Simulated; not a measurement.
# SnPdMgLi, LDA with spin-orbit coupling: a self-consistent calculation at fixed positions

Program: an electronic-structure code (development build), plane waves with its own PAW datasets. The cell is a crystal's, with a point defect. It was generated, and needn't be a real material.

## Input

Lengths are in Å, energies in eV and positions fractional. Keys for the starting density, mixing and convergence are left out.

```yaml
crystal:
  lattice:
    - [0.054908, 3.03738, 3.176123]
    - [3.157816, -0.035083, 3.266114]
    - [3.172287, 3.141842, -0.049554]
  atoms:
    - { symbol: Sn, position: [0.05982, 0.998783, 0.987345] }
    - { symbol: Pd, position: [0.784312, 0.616032, 0.746941], spin: 1, spin_axis: [0.71046, 0.70365, -0.0111] }
    - { symbol: Mg, position: [0.5661, 0.522768, 0.451611] }
    - { symbol: Li, position: [0.287495, 0.171284, 0.336818] }
kpoints:
  mp_grid: { grid: [5, 5, 5], shift: [0.5, 0.5, 0.5] }
magnetization:
  noncollinear: true
  spin_orbit: true
scf:
  occupations: { method: gaussian, width: 0.0253 }
hamiltonian:
  pseudopotentials: { kind: paw_fr }
  xc: lda
basis:
  ecutwfc: 420
```

## Result

- Free energy: -14832.3631 eV per cell, -3708.0908 eV per atom (its zero depends on the PAW datasets)
- Energy extrapolated to zero smearing: -14832.3629 eV per cell
- Valence electrons: 45
- k-points at the start of the run: 125
- Spin: spinor wavefunctions, with every site's spin moment under 0.01 μB

Electrons near each atom are the smooth valence density's integral over a sphere (radii in Å: Sn 1.40, Pd 1.40, Mg 1.40, Li 1.40). The spheres may overlap, only waves up to 11 Å⁻¹ are summed, and the values aren't ionic charges.

| Atom | Electrons |
|---|---|
| Sn 1 | 12.65 |
| Pd 2 | 17.71 |
| Mg 3 | 9.37 |
| Li 4 | 3.14 |

Long-wave Fourier components of the smooth valence density, as the integral over the cell of the density times exp(-iG·r), in electrons:

| h k l | d, Å | Re | Im |
|---|---|---|---|
| 0 0 1 | 3.716 | 0.81 | 10.1 |
| 0 1 0 | 3.690 | -7.14 | 8.28 |
| 1 1 1 | 3.640 | 10.3 | -9.34 |
| 1 0 0 | 3.555 | 4.03 | 10.5 |
| 1 1 0 | 3.243 | 2.47 | -14.9 |
| 0 1 1 | 3.137 | 5.85 | -7.20 |
| 1 0 1 | 3.104 | 2.09 | 0.43 |
| 0 1 -1 | 2.294 | 18.5 | 4.72 |
| 1 2 1 | 2.270 | 13.8 | 4.91 |
| 1 0 -1 | 2.240 | 19.8 | -8.19 |
| 1 1 2 | 2.232 | 19.6 | 3.16 |
| 2 1 1 | 2.195 | 18.3 | -4.67 |
| 1 -1 0 | 2.182 | 16.4 | -12.0 |
| 1 2 0 | 1.969 | 6.53 | 2.29 |

This state isn't known to be the ground state.
